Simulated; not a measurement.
# Mn2C2O6, PBE +U: a self-consistent calculation at fixed positions

Program: an electronic-structure code (development build), plane waves with its own PAW datasets. The cell is a slab in vacuum. It was generated, and needn't be a real material.

## Input

Lengths are in Å, energies in eV and positions fractional. Keys for the starting density, mixing and convergence are left out.

```yaml
crystal:
  lattice:
    - [4.926458, 0.0, 0.0]
    - [-2.468812, 4.168575, 0.0]
    - [0.0, 0.0, 16.347826]
  atoms:
    - { symbol: Mn, position: [0.884925, 0.114155, 0.119917], spin: 4.5 }
    - { symbol: Mn, position: [0.251071, 0.8, 0.292335], spin: -4.5 }
    - { symbol: C, position: [0.248493, 0.785071, 0.046074] }
    - { symbol: C, position: [0.578249, 0.45136, 0.211671] }
    - { symbol: O, position: [0.499059, 0.82317, 0.037201] }
    - { symbol: O, position: [0.206476, 0.078285, 0.04676] }
    - { symbol: O, position: [0.924908, 0.508301, 0.032708] }
    - { symbol: O, position: [0.266442, 0.428141, 0.208884] }
    - { symbol: O, position: [0.560491, 0.173709, 0.208206] }
    - { symbol: O, position: [0.819144, 0.714049, 0.205664] }
kpoints:
  mp_grid: { grid: [4, 4, 1], shift: [0.5, 0.5, 0.0] }
magnetization:
  spin_polarized: true
scf:
  occupations: { method: fermi_dirac, width: 0.0123 }
hamiltonian:
  pseudopotentials: { kind: paw }
  xc: pbe
  hubbard:
    projectors: all-electron-ortho-atomic
    sites: [{ species: Mn, l: d, u_eff: 3.78 }]
basis:
  ecutwfc: 420
```

## Result

- Free energy: -11696.0325 eV per cell, -1169.6032 eV per atom (its zero depends on the PAW datasets)
- Energy extrapolated to zero smearing: -11696.0307 eV per cell
- Valence electrons: 74
- k-points at the start of the run: 8
- Spin: collinear
- Total spin moment of the cell: about -1.4 μB

Electrons near each atom are the smooth valence density's integral over a sphere (radii in Å: Mn 1.40, C 1.06, O 0.95). The spheres may overlap, only waves up to 11 Å⁻¹ are summed, and the values aren't ionic charges. The spin moments are the program's own, from other spheres that don't overlap.

| Atom | Electrons | Spin moment, μB |
|---|---|---|
| Mn 1 | 13.92 | 4.08 |
| Mn 2 | 13.61 | -4.31 |
| C 3 | 5.27 | 0.01 |
| C 4 | 5.57 | 0.00 |
| O 5 | 6.08 | -0.01 |
| O 6 | 5.58 | -0.23 |
| O 7 | 5.57 | -0.18 |
| O 8 | 5.71 | -0.02 |
| O 9 | 5.93 | -0.02 |
| O 10 | 6.02 | -0.01 |

Long-wave Fourier components of the smooth valence density, as the integral over the cell of the density times exp(-iG·r), in electrons:

| h k l | d, Å | Re | Im |
|---|---|---|---|
| 0 0 1 | 16.348 | 33.7 | -50.6 |
| 0 0 2 | 8.174 | -10.9 | -27.4 |
| 0 0 3 | 5.449 | 1.32 | -0.36 |
| 1 -1 0 | 4.244 | -10.8 | 1.87 |
| 1 0 0 | 4.239 | 4.29 | -6.74 |
| 0 1 0 | 4.169 | 8.91 | 5.81 |
| 1 -1 1 | 4.108 | -0.19 | 12.6 |
| 1 -1 -1 | 4.108 | -0.28 | -0.19 |
| 1 0 1 | 4.103 | 0.73 | 3.71 |
| 1 0 -1 | 4.103 | 11.3 | 5.49 |
| 0 0 4 | 4.087 | 12.6 | -11.1 |
| 0 1 1 | 4.039 | 10.1 | -9.22 |
| 0 1 -1 | 4.039 | 1.99 | 0.47 |
| 1 -1 2 | 3.766 | 10.4 | -2.04 |

This state isn't known to be the ground state.
